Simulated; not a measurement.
# CoF3K, r2SCAN with spin-orbit coupling: a self-consistent calculation at fixed positions

Program: an electronic-structure code (development build), plane waves with its own PAW datasets. The cell is a known structure type with other elements put in, at an estimated volume. It was generated, and needn't be a real material.

## Input

Lengths are in Å, energies in eV and positions fractional. Keys for the starting density, mixing and convergence are left out.

```yaml
crystal:
  lattice:
    - [4.126198, 0.0, 0.0]
    - [0.0, 4.126198, 0.0]
    - [0.0, 0.0, 4.126198]
  atoms:
    - { symbol: Co, position: [0.5, 0.5, 0.5], spin: 3, spin_axis: [1.0, 0.0, 0.0] }
    - { symbol: F, position: [0.5, 0.5, 0.0] }
    - { symbol: F, position: [0.0, 0.5, 0.5] }
    - { symbol: F, position: [0.5, 0.0, 0.5] }
    - { symbol: K, position: [0.0, 0.0, 0.0] }
kpoints:
  mp_grid: { grid: [4, 4, 4], shift: [0.5, 0.5, 0.5] }
magnetization:
  noncollinear: true
  spin_orbit: true
scf:
  occupations: { method: fermi_dirac, width: 0.0602 }
hamiltonian:
  pseudopotentials: { kind: paw_fr }
  xc: r2scan
basis:
  ecutwfc: 500
```

## Result

- Free energy: -9105.2222 eV per cell, -1821.0444 eV per atom (its zero depends on the PAW datasets)
- Energy extrapolated to zero smearing: -9105.1989 eV per cell
- Valence electrons: 47
- k-points at the start of the run: 6
- Spin: spinor wavefunctions
- Total spin moment of the cell: about (3.0, 0.0, 0.0) μB

Electrons near each atom are the smooth valence density's integral over a sphere (radii in Å: Co 1.39, F 0.96, K 1.40). The spheres may overlap, only waves up to 11 Å⁻¹ are summed, and the values aren't ionic charges. The spin moments are the program's own, under a smooth weight round each atom that overlaps its neighbours', so an atom can show some of a neighbour's spin and they needn't add up to the total.

| Atom | Electrons | Spin moment (x, y, z), μB |
|---|---|---|
| Co 1 | 16.28 | 2.66, 0.00, 0.00 |
| F 2 | 6.74 | 0.20, 0.00, 0.00 |
| F 3 | 6.74 | 0.23, 0.00, 0.00 |
| F 4 | 6.74 | 0.20, 0.00, 0.00 |
| K 5 | 7.82 | 0.00, 0.00, 0.00 |

Long-wave Fourier components of the smooth valence density, as its integral over the cell times exp(-iG·r), in electrons:

| h k l | d, Å | Re | Im |
|---|---|---|---|
| 0 0 1 | 4.126 | -13.9 | 0.00 |
| 0 1 0 | 4.126 | -13.9 | 0.00 |
| 1 0 0 | 4.126 | -14.0 | 0.00 |
| 0 1 1 | 2.918 | 11.7 | 0.00 |
| 0 1 -1 | 2.918 | 11.7 | 0.00 |
| 1 0 1 | 2.918 | 11.7 | 0.00 |
| 1 0 -1 | 2.918 | 11.7 | 0.00 |
| 1 1 0 | 2.918 | 11.7 | 0.00 |
| 1 -1 0 | 2.918 | 11.7 | 0.00 |
| 1 1 1 | 2.382 | 7.17 | 0.00 |
| 1 1 -1 | 2.382 | 7.17 | 0.00 |
| 1 -1 1 | 2.382 | 7.17 | 0.00 |
| 1 -1 -1 | 2.382 | 7.17 | 0.00 |
| 0 0 2 | 2.063 | 25.4 | 0.00 |

A later search on this cell and these settings reached a state 71 meV per atom lower, so the state above isn't the ground state.
